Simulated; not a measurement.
# Ge4Pt4, PBE: a self-consistent calculation at fixed positions

Program: an electronic-structure code (development build), plane waves with its own PAW datasets. The cell is a known structure type with other elements put in, at an estimated volume. It was generated, and needn't be a real material.

## Input

Lengths are in Å, energies in eV and positions fractional. Keys for the starting density, mixing and convergence are left out.

```yaml
crystal:
  lattice:
    - [5.883468, 0.0, 0.0]
    - [0.0, 3.542088, 0.0]
    - [0.0, 0.0, 6.368839]
  atoms:
    - { symbol: Ge, position: [0.19, 0.25, 0.575] }
    - { symbol: Ge, position: [0.31, 0.75, 0.075] }
    - { symbol: Ge, position: [0.69, 0.25, 0.925] }
    - { symbol: Ge, position: [0.81, 0.75, 0.425] }
    - { symbol: Pt, position: [0.005, 0.25, 0.188] }
    - { symbol: Pt, position: [0.495, 0.75, 0.688] }
    - { symbol: Pt, position: [0.505, 0.25, 0.312] }
    - { symbol: Pt, position: [0.995, 0.75, 0.812] }
kpoints:
  mp_grid: { grid: [3, 5, 3], shift: [0.5, 0.5, 0.5] }
magnetization:
  spin_polarized: false
scf:
  occupations: { method: fermi_dirac }
  lower_state_search: "off"
hamiltonian:
  pseudopotentials: { kind: paw }
  xc: pbe
basis:
  ecutwfc: 420
```

## Result

- Free energy: -67275.5543 eV per cell, -8409.4443 eV per atom (its zero depends on the PAW datasets)
- Energy extrapolated to zero smearing: -67275.5113 eV per cell
- Valence electrons: 128
- k-points at the start of the run: 12
- Spin: not polarised

Electrons near each atom are the smooth valence density's integral over a sphere (radii in Å: Ge 1.40, Pt 1.40). The spheres may overlap, only waves up to 11 Å⁻¹ are summed, and the values aren't ionic charges.

| Atom | Electrons |
|---|---|
| Ge 1 | 13.13 |
| Ge 2 | 13.13 |
| Ge 3 | 13.13 |
| Ge 4 | 13.13 |
| Pt 5 | 17.15 |
| Pt 6 | 17.15 |
| Pt 7 | 17.15 |
| Pt 8 | 17.15 |

Long-wave Fourier components of the smooth valence density, as its integral over the cell times exp(-iG·r), in electrons:

| h k l | d, Å | Re | Im |
|---|---|---|---|
| 1 0 1 | 4.322 | 6.23 | 0.00 |
| 1 0 -1 | 4.322 | 6.23 | 0.00 |
| 0 0 2 | 3.184 | -9.25 | 0.00 |
| 0 1 1 | 3.095 | -23.5 | 0.00 |
| 0 1 -1 | 3.095 | 23.5 | 0.00 |
| 2 0 0 | 2.942 | 14.8 | 0.00 |
| 1 0 2 | 2.800 | -28.7 | 0.00 |
| 1 0 -2 | 2.800 | 28.7 | 0.00 |
| 1 1 1 | 2.740 | 29.7 | 0.00 |
| 1 1 -1 | 2.740 | 29.7 | 0.00 |
| 1 -1 1 | 2.740 | -29.7 | 0.00 |
| 1 -1 -1 | 2.740 | -29.7 | 0.00 |
| 2 0 1 | 2.671 | 8.96 | 0.00 |
| 2 0 -1 | 2.671 | -8.96 | 0.00 |

This state isn't known to be the ground state.
